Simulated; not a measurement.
# Sr2Ag2Pd2, LDA: a self-consistent calculation at fixed positions

Program: an electronic-structure code (development build), plane waves with its own PAW datasets. The cell is a known structure type with other elements put in, at an estimated volume. It was generated, and needn't be a real material.

## Input

Lengths are in Å, energies in eV and positions fractional. Keys for the starting density, mixing and convergence are left out.

```yaml
crystal:
  lattice:
    - [4.56415636, 0.0, 0.0]
    - [-2.28207818, 3.9526758, 0.0]
    - [0.0, 0.0, 7.93766355]
  atoms:
    - { symbol: Sr, position: [0.0, 0.0, 0.0] }
    - { symbol: Sr, position: [0.0, 0.0, 0.5] }
    - { symbol: Ag, position: [0.3333, 0.6667, 0.25] }
    - { symbol: Ag, position: [0.6666, 0.3333, 0.75] }
    - { symbol: Pd, position: [0.3333, 0.6667, 0.75] }
    - { symbol: Pd, position: [0.6666, 0.3333, 0.25] }
kpoints:
  mp_grid: { grid: [5, 5, 3], shift: [0.0, 0.0, 0.0] }
magnetization:
  spin_polarized: false
scf:
  occupations: { method: methfessel_paxton, width: 0.2068 }
  lower_state_search: "off"
hamiltonian:
  pseudopotentials: { kind: paw }
  xc: lda
basis:
  ecutwfc: 420
```

## Result

- Free energy: -35496.2526 eV per cell, -5916.0421 eV per atom (its zero depends on the PAW datasets)
- Energy extrapolated to zero smearing: -35496.2546 eV per cell
- Valence electrons: 94
- k-points at the start of the run: 18
- Spin: not polarised

Electrons near each atom are the smooth valence density's integral over a sphere (radii in Å: Sr 1.40, Ag 1.40, Pd 1.40). The spheres may overlap, only waves up to 11 Å⁻¹ are summed, and the values aren't ionic charges.

| Atom | Electrons |
|---|---|
| Sr 1 | 8.04 |
| Sr 2 | 8.04 |
| Ag 3 | 18.17 |
| Ag 4 | 18.17 |
| Pd 5 | 17.30 |
| Pd 6 | 17.30 |

Long-wave Fourier components of the smooth valence density, as its integral over the cell times exp(-iG·r), in electrons:

| h k l | d, Å | Re | Im |
|---|---|---|---|
| 0 0 2 | 3.969 | -45.5 | 0.00 |
| 0 1 0 | 3.953 | -16.6 | 0.00 |
| 1 0 0 | 3.953 | -16.6 | -0.01 |
| 1 -1 0 | 3.953 | -16.6 | -0.01 |
| 0 1 1 | 3.538 | 1.60 | 0.00 |
| 0 1 -1 | 3.538 | -1.60 | 0.00 |
| 1 0 1 | 3.538 | -1.60 | 0.00 |
| 1 0 -1 | 3.538 | 1.60 | 0.00 |
| 1 -1 1 | 3.538 | 1.60 | 0.00 |
| 1 -1 -1 | 3.538 | -1.60 | 0.00 |
| 0 1 2 | 2.801 | 31.4 | 0.00 |
| 0 1 -2 | 2.801 | 31.4 | 0.00 |
| 1 0 2 | 2.801 | 31.4 | 0.01 |
| 1 0 -2 | 2.801 | 31.4 | 0.01 |

This state isn't known to be the ground state.
